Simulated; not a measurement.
# Cd4Pd4Eu4, PBEsol: a self-consistent calculation at fixed positions

Program: an electronic-structure code (development build), plane waves with its own PAW datasets. The cell is a slab in vacuum. It was generated, and needn't be a real material.

## Input

Lengths are in Å, energies in eV and positions fractional. Keys for the starting density, mixing and convergence are left out.

```yaml
crystal:
  lattice:
    - [7.388908, 0.0, 0.0]
    - [-0.143827, -8.949385, 0.0]
    - [0.0, 0.0, 12.86541]
  atoms:
    - { symbol: Cd, position: [0.14631, 0.076567, 0.100382] }
    - { symbol: Cd, position: [0.381386, 0.554082, 0.281202] }
    - { symbol: Cd, position: [0.658792, 0.437943, 0.097993] }
    - { symbol: Cd, position: [0.866617, 0.954852, 0.269544] }
    - { symbol: Pd, position: [0.270475, 0.378129, 0.087775] }
    - { symbol: Pd, position: [0.231261, 0.88814, 0.278312] }
    - { symbol: Pd, position: [0.754562, 0.143104, 0.079811] }
    - { symbol: Pd, position: [0.728328, 0.640986, 0.272039] }
    - { symbol: Eu, position: [0.000911, 0.692252, 0.113277] }
    - { symbol: Eu, position: [0.469199, 0.193156, 0.257589] }
    - { symbol: Eu, position: [0.541128, 0.823803, 0.086586] }
    - { symbol: Eu, position: [0.979978, 0.361418, 0.272997] }
kpoints:
  mp_grid: { grid: [3, 2, 1], shift: [0.5, 0.5, 0.0] }
magnetization:
  spin_polarized: false
scf:
  occupations: { method: fermi_dirac }
  lower_state_search: "off"
hamiltonian:
  pseudopotentials: { kind: paw }
  xc: pbesol
basis:
  ecutwfc: 420
```

## Result

- Free energy: -94990.6634 eV per cell, -7915.8886 eV per atom (its zero depends on the PAW datasets)
- Energy extrapolated to zero smearing: -94988.7251 eV per cell
- Valence electrons: 220
- k-points at the start of the run: 3
- Spin: not polarised

Electrons near each atom are the smooth valence density's integral over a sphere (radii in Å: Cd 1.40, Pd 1.40, Eu 1.40). The spheres may overlap, only waves up to 11 Å⁻¹ are summed, and the values aren't ionic charges.

| Atom | Electrons |
|---|---|
| Cd 1 | 18.68 |
| Cd 2 | 18.70 |
| Cd 3 | 18.73 |
| Cd 4 | 18.68 |
| Pd 5 | 17.08 |
| Pd 6 | 17.07 |
| Pd 7 | 17.07 |
| Pd 8 | 17.17 |
| Eu 9 | 14.71 |
| Eu 10 | 14.68 |
| Eu 11 | 14.66 |
| Eu 12 | 14.67 |

Long-wave Fourier components of the smooth valence density, as the integral over the cell of the density times exp(-iG·r), in electrons:

| h k l | d, Å | Re | Im |
|---|---|---|---|
| 0 0 1 | 12.865 | 73.5 | -165 |
| 0 1 0 | 8.949 | -3.02 | -3.34 |
| 1 0 0 | 7.388 | -1.32 | 4.90 |
| 0 1 1 | 7.347 | 5.44 | -12.3 |
| 0 1 -1 | 7.347 | -2.70 | -18.8 |
| 0 0 2 | 6.433 | -57.5 | -63.3 |
| 1 0 1 | 6.407 | 0.11 | 4.90 |
| 1 0 -1 | 6.407 | -3.71 | 6.53 |
| 1 -1 0 | 5.743 | 27.3 | -5.04 |
| 1 1 0 | 5.653 | 16.6 | -1.92 |
| 1 -1 1 | 5.244 | 0.28 | -24.7 |
| 1 -1 -1 | 5.244 | 13.5 | 19.8 |
| 0 1 2 | 5.223 | -13.9 | -18.1 |
| 0 1 -2 | 5.223 | 19.1 | -16.0 |

This state isn't known to be the ground state. Spin polarisation was switched off, and a magnetic state may lie much lower.
